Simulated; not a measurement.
# Zn2V4O8, a composed functional: a self-consistent calculation at fixed positions

Program: an electronic-structure code (development build), plane waves with its own PAW datasets. The cell is disordered. It was generated, and needn't be a real material.

## Input

Lengths are in Å, energies in eV and positions fractional. Keys for the starting density, mixing and convergence are left out.

```yaml
crystal:
  lattice:
    - [5.531205, -0.333244, -0.803629]
    - [-0.785453, 4.868491, -0.070714]
    - [0.683342, -0.289773, 6.051419]
  atoms:
    - { symbol: Zn, position: [0.424929, 0.985206, 0.01034] }
    - { symbol: Zn, position: [0.932551, 0.420851, 0.459886] }
    - { symbol: V, position: [0.798992, 0.431028, 0.035636] }
    - { symbol: V, position: [0.292528, 0.444584, 0.907741] }
    - { symbol: V, position: [0.374972, 0.845947, 0.580087] }
    - { symbol: V, position: [0.422539, 0.33999, 0.354667] }
    - { symbol: O, position: [0.073963, 0.926572, 0.82073] }
    - { symbol: O, position: [0.888713, 0.78601, 0.324308] }
    - { symbol: O, position: [0.596915, 0.748188, 0.205674] }
    - { symbol: O, position: [0.959124, 0.088948, 0.190027] }
    - { symbol: O, position: [0.645543, 0.312117, 0.675551] }
    - { symbol: O, position: [0.666189, 0.665184, 0.759586] }
    - { symbol: O, position: [0.130167, 0.159947, 0.598743] }
    - { symbol: O, position: [0.864503, 0.1245, 0.745039] }
kpoints:
  mp_grid: { grid: [4, 4, 3], shift: [0.0, 0.5, 0.5] }
magnetization:
  spin_polarized: false
scf:
  occupations: { method: fermi_dirac }
  lower_state_search: "off"
hamiltonian:
  pseudopotentials: { kind: paw }
  xc: { exchange: { pbe: 0.24, b88: 0.76 }, correlation: pbe }
basis:
  ecutwfc: 420
```

## Result

- Free energy: -22841.4159 eV per cell, -1631.5297 eV per atom (its zero depends on the PAW datasets)
- Energy extrapolated to zero smearing: -22841.1793 eV per cell
- Valence electrons: 124
- k-points at the start of the run: 24
- Spin: not polarised

Electrons near each atom are the smooth valence density's integral over a sphere (radii in Å: Zn 1.40, V 1.40, O 0.95). The spheres may overlap, only waves up to 11 Å⁻¹ are summed, and the values aren't ionic charges.

| Atom | Electrons |
|---|---|
| Zn 1 | 11.43 |
| Zn 2 | 11.42 |
| V 3 | 11.87 |
| V 4 | 11.81 |
| V 5 | 11.79 |
| V 6 | 11.86 |
| O 7 | 5.42 |
| O 8 | 5.43 |
| O 9 | 5.48 |
| O 10 | 5.40 |
| O 11 | 5.54 |
| O 12 | 5.45 |
| O 13 | 5.55 |
| O 14 | 5.45 |

Long-wave Fourier components of the smooth valence density, as the integral over the cell of the density times exp(-iG·r), in electrons:

| h k l | d, Å | Re | Im |
|---|---|---|---|
| 0 0 1 | 6.071 | 0.70 | 5.50 |
| 1 0 0 | 5.463 | -5.83 | 1.06 |
| 0 1 0 | 4.799 | -5.73 | -10.7 |
| 1 0 -1 | 4.160 | -12.9 | 2.28 |
| 1 -1 0 | 4.070 | -0.01 | -2.90 |
| 1 0 1 | 3.969 | 1.22 | 1.98 |
| 0 1 -1 | 3.936 | 1.51 | -3.73 |
| 0 1 1 | 3.615 | 0.98 | 6.54 |
| 1 -1 1 | 3.443 | -2.90 | -5.00 |
| 1 -1 -1 | 3.321 | 4.37 | 4.63 |
| 1 1 0 | 3.271 | -0.14 | -19.3 |
| 0 0 2 | 3.035 | 6.96 | 2.15 |
| 1 1 -1 | 2.991 | -6.78 | -8.18 |
| 1 1 1 | 2.780 | 4.53 | 12.4 |

This state isn't known to be the ground state.
